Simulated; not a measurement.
# SmCu5, PBE: a self-consistent calculation at fixed positions

Program: an electronic-structure code (development build), plane waves with its own PAW datasets. The cell is disordered. It was generated, and needn't be a real material.

## Input

Lengths are in Å, energies in eV and positions fractional. Keys for the starting density, mixing and convergence are left out.

```yaml
crystal:
  lattice:
    - [4.217156, 0.276948, -0.368699]
    - [0.109264, 4.729407, -0.056732]
    - [-0.318745, -0.315876, 4.7755]
  atoms:
    - { symbol: Sm, position: [0.611225, 0.442717, 0.927854] }
    - { symbol: Cu, position: [0.031472, 0.634404, 0.628186] }
    - { symbol: Cu, position: [0.165964, 0.227779, 0.340895] }
    - { symbol: Cu, position: [0.134885, 0.082203, 0.850931] }
    - { symbol: Cu, position: [0.143486, 0.73794, 0.184728] }
    - { symbol: Cu, position: [0.632607, 0.964318, 0.225953] }
kpoints:
  mp_grid: { grid: [4, 4, 4], shift: [0.5, 0.0, 0.5] }
magnetization:
  spin_polarized: false
scf:
  occupations: { method: fermi_dirac }
  lower_state_search: "off"
hamiltonian:
  pseudopotentials: { kind: paw }
  xc: pbe
basis:
  ecutwfc: 420
```

## Result

- Free energy: -41364.6078 eV per cell, -6894.1013 eV per atom (its zero depends on the PAW datasets)
- Energy extrapolated to zero smearing: -41364.1870 eV per cell
- Valence electrons: 111
- k-points at the start of the run: 32
- Spin: not polarised

Electrons near each atom are the smooth valence density's integral over a sphere (radii in Å: Sm 1.40, Cu 1.40). The spheres may overlap, only waves up to 11 Å⁻¹ are summed, and the values aren't ionic charges.

| Atom | Electrons |
|---|---|
| Sm 1 | 13.86 |
| Cu 2 | 18.70 |
| Cu 3 | 18.76 |
| Cu 4 | 18.70 |
| Cu 5 | 18.90 |
| Cu 6 | 18.73 |

Long-wave Fourier components of the smooth valence density, as its integral over the cell times exp(-iG·r), in electrons:

| h k l | d, Å | Re | Im |
|---|---|---|---|
| 0 0 1 | 4.727 | 9.32 | -15.4 |
| 0 1 0 | 4.702 | 9.73 | 3.92 |
| 1 0 0 | 4.177 | 25.8 | -23.2 |
| 0 1 -1 | 3.450 | 3.44 | 15.5 |
| 1 0 -1 | 3.394 | -10.7 | -5.84 |
| 1 1 0 | 3.251 | -8.94 | 4.69 |
| 0 1 1 | 3.228 | 11.3 | -16.3 |
| 1 -1 0 | 3.008 | 0.62 | -10.9 |
| 1 0 1 | 2.919 | -13.6 | 14.6 |
| 1 1 -1 | 2.910 | 9.21 | -21.5 |
| 1 -1 -1 | 2.618 | -15.2 | -17.3 |
| 1 1 1 | 2.495 | 32.0 | 2.31 |
| 1 -1 1 | 2.465 | 26.3 | 3.59 |
| 0 0 2 | 2.363 | -26.4 | 3.08 |

This state isn't known to be the ground state.
